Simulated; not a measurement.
# Gd3Ag3Ga3, PBE: a self-consistent calculation at fixed positions

Program: an electronic-structure code (development build), plane waves with its own PAW datasets. The cell is a known structure type with other elements put in, then strained and with its atoms displaced. It was generated, and needn't be a real material.

## Input

Lengths are in Å, energies in eV and positions fractional. Keys for the starting density, mixing and convergence are left out.

```yaml
crystal:
  lattice:
    - [7.279763, 0.043231, -0.036409]
    - [-3.602442, 6.302903, 0.008887]
    - [-0.021515, -0.006358, 4.295643]
  atoms:
    - { symbol: Gd, position: [0.419723, 0.006841, 0.011445] }
    - { symbol: Gd, position: [0.584886, 0.58753, 0.993] }
    - { symbol: Gd, position: [0.010048, 0.419887, 0.998936] }
    - { symbol: Ag, position: [0.720816, 0.976477, 0.46899] }
    - { symbol: Ag, position: [0.253867, 0.246435, 0.498617] }
    - { symbol: Ag, position: [0.99869, 0.747785, 0.508611] }
    - { symbol: Ga, position: [0.672236, 0.344756, 0.510329] }
    - { symbol: Ga, position: [0.342262, 0.671968, 0.529745] }
    - { symbol: Ga, position: [0.001294, 0.008577, 0.011849] }
kpoints:
  mp_grid: { grid: [3, 3, 4], shift: [0.0, 0.0, 0.5] }
magnetization:
  spin_polarized: false
scf:
  occupations: { method: fermi_dirac }
  lower_state_search: "off"
hamiltonian:
  pseudopotentials: { kind: paw }
  xc: pbe
basis:
  ecutwfc: 420
```

## Result

- Free energy: -62100.2727 eV per cell, -6900.0303 eV per atom (its zero depends on the PAW datasets)
- Energy extrapolated to zero smearing: -62098.9810 eV per cell
- Valence electrons: 150
- k-points at the start of the run: 18
- Spin: not polarised

Electrons near each atom are the smooth valence density's integral over a sphere (radii in Å: Gd 1.40, Ag 1.40, Ga 1.40). The spheres may overlap, only waves up to 11 Å⁻¹ are summed, and the values aren't ionic charges.

| Atom | Electrons |
|---|---|
| Gd 1 | 15.85 |
| Gd 2 | 15.84 |
| Gd 3 | 15.84 |
| Ag 4 | 18.12 |
| Ag 5 | 18.06 |
| Ag 6 | 18.05 |
| Ga 7 | 12.11 |
| Ga 8 | 12.17 |
| Ga 9 | 12.01 |

Long-wave Fourier components of the smooth valence density, as its integral over the cell times exp(-iG·r), in electrons:

| h k l | d, Å | Re | Im |
|---|---|---|---|
| 1 0 0 | 6.341 | 1.91 | -0.28 |
| 0 1 0 | 6.324 | 5.37 | 2.51 |
| 1 -1 0 | 6.277 | 6.18 | 0.16 |
| 0 0 1 | 4.295 | -16.2 | -0.66 |
| 1 1 0 | 3.667 | -5.46 | 3.88 |
| 2 -1 0 | 3.640 | 0.83 | -8.32 |
| 1 -2 0 | 3.630 | 3.82 | 6.96 |
| 1 0 -1 | 3.573 | -3.01 | -0.31 |
| 0 1 -1 | 3.558 | -0.61 | 3.09 |
| 1 -1 -1 | 3.557 | -4.61 | 2.75 |
| 0 1 1 | 3.549 | -4.41 | -9.07 |
| 1 0 1 | 3.540 | 2.74 | -1.14 |
| 1 -1 1 | 3.533 | -0.67 | 1.22 |
| 2 0 0 | 3.171 | 10.1 | -4.91 |

This state isn't known to be the ground state.
